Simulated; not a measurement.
# MnO6MoBa2, a composed functional: a self-consistent calculation at fixed positions

Program: an electronic-structure code (development build), plane waves with its own PAW datasets. The cell matches entry 1533568 of the Crystallography Open Database, at 1.008 times its volume per atom.

## Input

Lengths are in Å, energies in eV and positions fractional. Keys for the starting density, mixing and convergence are left out.

```yaml
crystal:
  lattice:
    - [0.0, 4.095568, 4.095568]
    - [4.095568, 0.0, 4.095568]
    - [4.095568, 4.095568, 0.0]
  atoms:
    - { symbol: Mn, position: [0.0, 0.0, 0.0] }
    - { symbol: O, position: [0.7357, 0.2643, 0.2643] }
    - { symbol: O, position: [0.2643, 0.7357, 0.2643] }
    - { symbol: O, position: [0.2643, 0.7357, 0.7357] }
    - { symbol: O, position: [0.7357, 0.2643, 0.7357] }
    - { symbol: O, position: [0.2643, 0.2643, 0.7357] }
    - { symbol: O, position: [0.7357, 0.7357, 0.2643] }
    - { symbol: Mo, position: [0.5, 0.5, 0.5] }
    - { symbol: Ba, position: [0.25, 0.25, 0.25] }
    - { symbol: Ba, position: [0.75, 0.75, 0.75] }
kpoints:
  mp_grid: { grid: [4, 4, 4], shift: [0.0, 0.0, 0.0] }
magnetization:
  spin_polarized: false
scf:
  occupations: { method: fermi_dirac, width: 0.0686 }
  lower_state_search: "off"
hamiltonian:
  pseudopotentials: { kind: paw }
  xc: { exchange: r2scan, correlation: pbe }
basis:
  ecutwfc: 500
```

## Result

- Free energy: -24218.8356 eV per cell, -2421.8836 eV per atom (its zero depends on the PAW datasets)
- Energy extrapolated to zero smearing: -24218.7770 eV per cell
- Valence electrons: 85
- k-points at the start of the run: 8
- Spin: not polarised

Electrons near each atom are the smooth valence density's integral over a sphere (radii in Å: Mn 1.40, O 0.95, Mo 1.40, Ba 1.40). The spheres may overlap, only waves up to 11 Å⁻¹ are summed, and the values aren't ionic charges.

| Atom | Electrons |
|---|---|
| Mn 1 | 14.25 |
| O 2 | 5.74 |
| O 3 | 5.74 |
| O 4 | 5.74 |
| O 5 | 5.74 |
| O 6 | 5.74 |
| O 7 | 5.74 |
| Mo 8 | 13.63 |
| Ba 9 | 7.37 |
| Ba 10 | 7.37 |

Long-wave Fourier components of the smooth valence density, as its integral over the cell times exp(-iG·r), in electrons:

| h k l | d, Å | Re | Im |
|---|---|---|---|
| 0 0 1 | 4.729 | -0.79 | 0.00 |
| 0 1 0 | 4.729 | -0.79 | 0.00 |
| 1 0 0 | 4.729 | -0.79 | 0.00 |
| 1 1 1 | 4.729 | -0.79 | 0.00 |
| 0 1 1 | 4.096 | 21.5 | 0.00 |
| 1 0 1 | 4.096 | 21.5 | 0.00 |
| 1 1 0 | 4.096 | 21.5 | 0.00 |
| 0 1 -1 | 2.896 | 15.1 | 0.00 |
| 1 0 -1 | 2.896 | 15.1 | 0.00 |
| 1 1 2 | 2.896 | 15.1 | 0.00 |
| 1 2 1 | 2.896 | 15.1 | 0.00 |
| 1 -1 0 | 2.896 | 15.1 | 0.00 |
| 2 1 1 | 2.896 | 15.1 | 0.00 |
| 1 1 -1 | 2.470 | 3.80 | 0.00 |

This state isn't known to be the ground state.
